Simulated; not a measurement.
# Ag4In2Li2, r2SCAN: a self-consistent calculation at fixed positions

Program: an electronic-structure code (development build), plane waves with its own PAW datasets. The cell is a known structure type with other elements put in, at an estimated volume, with no exact symmetry. It was generated, and needn't be a real material.

## Input

Lengths are in Å, energies in eV and positions fractional. Keys for the starting density, mixing and convergence are left out.

```yaml
crystal:
  lattice:
    - [-3.2108947, 6.49152071, 3.23789171]
    - [3.20484259, 0.01261613, 3.20660733]
    - [3.22223508, 3.25381823, -0.00477636]
  atoms:
    - { symbol: Ag, position: [0.13971, 0.402162, 0.208258] }
    - { symbol: Ag, position: [0.636869, 0.886708, 0.259937] }
    - { symbol: Ag, position: [0.394879, 0.14695, 0.743254] }
    - { symbol: Ag, position: [0.871537, 0.654675, 0.716937] }
    - { symbol: In, position: [0.976937, 0.966118, 0.035768] }
    - { symbol: In, position: [0.494136, 0.526444, 0.005395] }
    - { symbol: Li, position: [0.240837, 0.789236, 0.509917] }
    - { symbol: Li, position: [0.75412, 0.279226, 0.454713] }
kpoints:
  mp_grid: { grid: [3, 5, 5], shift: [0.0, 0.0, 0.0] }
magnetization:
  spin_polarized: false
scf:
  occupations: { method: methfessel_paxton, width: 0.0312 }
  lower_state_search: "off"
hamiltonian:
  pseudopotentials: { kind: paw }
  xc: r2scan
basis:
  ecutwfc: 500
```

## Result

- Free energy: -42050.6542 eV per cell, -5256.3318 eV per atom (its zero depends on the PAW datasets)
- Energy extrapolated to zero smearing: -42050.6542 eV per cell
- Valence electrons: 108
- k-points at the start of the run: 38
- Spin: not polarised

Electrons near each atom are the smooth valence density's integral over a sphere (radii in Å: Ag 1.40, In 1.40, Li 1.40). The spheres may overlap, only waves up to 11 Å⁻¹ are summed, and the values aren't ionic charges.

| Atom | Electrons |
|---|---|
| Ag 1 | 18.17 |
| Ag 2 | 18.23 |
| Ag 3 | 18.17 |
| Ag 4 | 18.22 |
| In 5 | 11.68 |
| In 6 | 11.66 |
| Li 7 | 2.79 |
| Li 8 | 2.88 |

Long-wave Fourier components of the smooth valence density, as the integral over the cell of the density times exp(-iG·r), in electrons:

| h k l | d, Å | Re | Im |
|---|---|---|---|
| 1 0 0 | 7.463 | -1.87 | 2.98 |
| 1 0 1 | 3.912 | 0.79 | -7.34 |
| 0 1 1 | 3.880 | -1.96 | -1.75 |
| 0 1 0 | 3.871 | -0.24 | 4.96 |
| 0 0 1 | 3.734 | 12.8 | -2.58 |
| 2 0 0 | 3.732 | 11.4 | 3.03 |
| 1 1 1 | 3.727 | 14.0 | 0.14 |
| 1 -1 0 | 3.708 | 15.6 | 0.49 |
| 2 0 1 | 3.247 | -32.4 | 2.63 |
| 1 1 0 | 3.217 | -32.5 | 12.1 |
| 1 -1 -1 | 3.215 | -33.3 | 5.62 |
| 2 1 1 | 2.969 | 2.96 | 8.04 |
| 1 0 -1 | 2.962 | 0.94 | -1.43 |
| 2 -1 0 | 2.953 | 2.08 | 2.46 |

This state isn't known to be the ground state.
